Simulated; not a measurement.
# H2, PBE: a self-consistent calculation at fixed positions

Program: an electronic-structure code (development build), plane waves with its own PAW datasets. The cell is a crystal's, with a point defect. It was generated, and needn't be a real material.

## Input

Lengths are in Å, energies in eV and positions fractional. Keys for the starting density, mixing and convergence are left out.

```yaml
crystal:
  lattice:
    - [-0.153891, 2.735888, 2.662882]
    - [2.567655, -0.08782, 2.596811]
    - [2.524453, 2.626615, -0.044618]
  atoms:
    - { symbol: H, position: [0.298021, 0.259625, 0.206497] }
    - { symbol: H, position: [0.749553, 0.835609, 0.786602] }
kpoints:
  mp_grid: { grid: [6, 6, 6], shift: [0.0, 0.5, 0.0] }
magnetization:
  spin_polarized: false
scf:
  occupations: { method: cold, width: 0.044 }
  lower_state_search: "off"
hamiltonian:
  pseudopotentials: { kind: paw }
  xc: pbe
basis:
  ecutwfc: 420
```

## Result

- Free energy: -26.9737 eV per cell, -13.4869 eV per atom (its zero depends on the PAW datasets)
- Energy extrapolated to zero smearing: -26.9737 eV per cell
- Valence electrons: 2
- k-points at the start of the run: 108
- Spin: not polarised

Electrons near each atom are the smooth valence density's integral over a sphere (radii in Å: H 0.66). The spheres may overlap, only waves up to 11 Å⁻¹ are summed, and the values aren't ionic charges.

| Atom | Electrons |
|---|---|
| H 1 | 0.39 |
| H 2 | 0.39 |

Long-wave Fourier components of the smooth valence density, as its integral over the cell times exp(-iG·r), in electrons:

| h k l | d, Å | Re | Im |
|---|---|---|---|
| 1 0 0 | 3.205 | -0.23 | 0.04 |
| 0 1 0 | 3.099 | 0.31 | -0.09 |
| 0 0 1 | 3.036 | 0.33 | 0.01 |
| 1 1 1 | 2.966 | -0.37 | 0.17 |
| 1 0 1 | 2.720 | -0.91 | 0.12 |
| 1 1 0 | 2.650 | -0.80 | 0.38 |
| 0 1 1 | 2.616 | -0.67 | 0.19 |
| 1 -1 0 | 1.958 | 0.47 | 0.07 |
| 2 1 1 | 1.903 | 0.43 | -0.28 |
| 1 0 -1 | 1.902 | 0.44 | -0.08 |
| 0 1 -1 | 1.893 | 0.49 | -0.16 |
| 1 2 1 | 1.824 | 0.28 | -0.25 |
| 1 1 2 | 1.820 | 0.34 | -0.15 |
| 2 0 1 | 1.674 | 0.04 | -0.01 |

This state isn't known to be the ground state.
